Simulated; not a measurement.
# Cr2Se2, PBE +U: a self-consistent calculation at fixed positions

Program: an electronic-structure code (development build), plane waves with its own PAW datasets. The cell is a known structure type with other elements put in, at an estimated volume. It was generated, and needn't be a real material.

## Input

Lengths are in Å, energies in eV and positions fractional. Keys for the starting density, mixing and convergence are left out.

```yaml
crystal:
  lattice:
    - [5.53584312, 2.76792156, 2.76792156]
    - [2.76792156, 5.53584312, 2.76792156]
    - [2.76792156, 2.76792156, 5.53584312]
  atoms:
    - { symbol: Cr, position: [0.0, 0.0, 0.0], spin: 4.0 }
    - { symbol: Cr, position: [0.5, 0.5, 0.5], spin: 4.0 }
    - { symbol: Se, position: [0.25, 0.25, 0.25] }
    - { symbol: Se, position: [0.75, 0.75, 0.75] }
kpoints:
  mp_grid: { grid: [5, 5, 5], shift: [0.5, 0.5, 0.5] }
magnetization:
  spin_polarized: true
scf:
  occupations: { method: fermi_dirac, width: 0.0264 }
hamiltonian:
  pseudopotentials: { kind: paw }
  xc: pbe
  hubbard:
    projectors: all-electron-ortho-atomic
    sites: [{ species: Cr, l: d, u_eff: 2.8 }]
basis:
  ecutwfc: 420
```

## Result

- Free energy: -17692.4746 eV per cell, -4423.1186 eV per atom (its zero depends on the PAW datasets)
- Energy extrapolated to zero smearing: -17692.4735 eV per cell
- Valence electrons: 60
- k-points at the start of the run: 19
- Spin: collinear
- Total spin moment of the cell: about 8.0 μB

Electrons near each atom are the smooth valence density's integral over a sphere (radii in Å: Cr 1.40, Se 1.40). The spheres may overlap, only waves up to 11 Å⁻¹ are summed, and the values aren't ionic charges. The spin moments are the program's own, from other spheres that don't overlap.

| Atom | Electrons | Spin moment, μB |
|---|---|---|
| Cr 1 | 12.85 | 3.88 |
| Cr 2 | 12.85 | 3.88 |
| Se 3 | 15.03 | -0.26 |
| Se 4 | 15.03 | -0.26 |

Long-wave Fourier components of the smooth valence density, as the integral over the cell of the density times exp(-iG·r), in electrons:

| h k l | d, Å | Re | Im |
|---|---|---|---|
| 2 2 2 | 3.196 | -3.17 | 0.00 |
| 1 1 0 | 3.196 | -3.18 | 0.00 |
| 0 1 1 | 3.196 | -3.18 | 0.00 |
| 1 0 1 | 3.196 | -3.18 | 0.00 |
| 1 1 2 | 2.768 | 38.4 | 0.00 |
| 1 2 1 | 2.768 | 38.4 | 0.00 |
| 2 1 1 | 2.768 | 38.4 | 0.00 |
| 3 3 2 | 1.957 | 28.3 | 0.00 |
| 3 2 3 | 1.957 | 28.3 | 0.00 |
| 2 3 3 | 1.957 | 28.3 | 0.00 |
| 0 1 -1 | 1.957 | 28.3 | 0.00 |
| 1 0 -1 | 1.957 | 28.3 | 0.00 |
| 1 -1 0 | 1.957 | 28.3 | 0.00 |
| 3 3 4 | 1.669 | -1.92 | 0.00 |

This state isn't known to be the ground state.
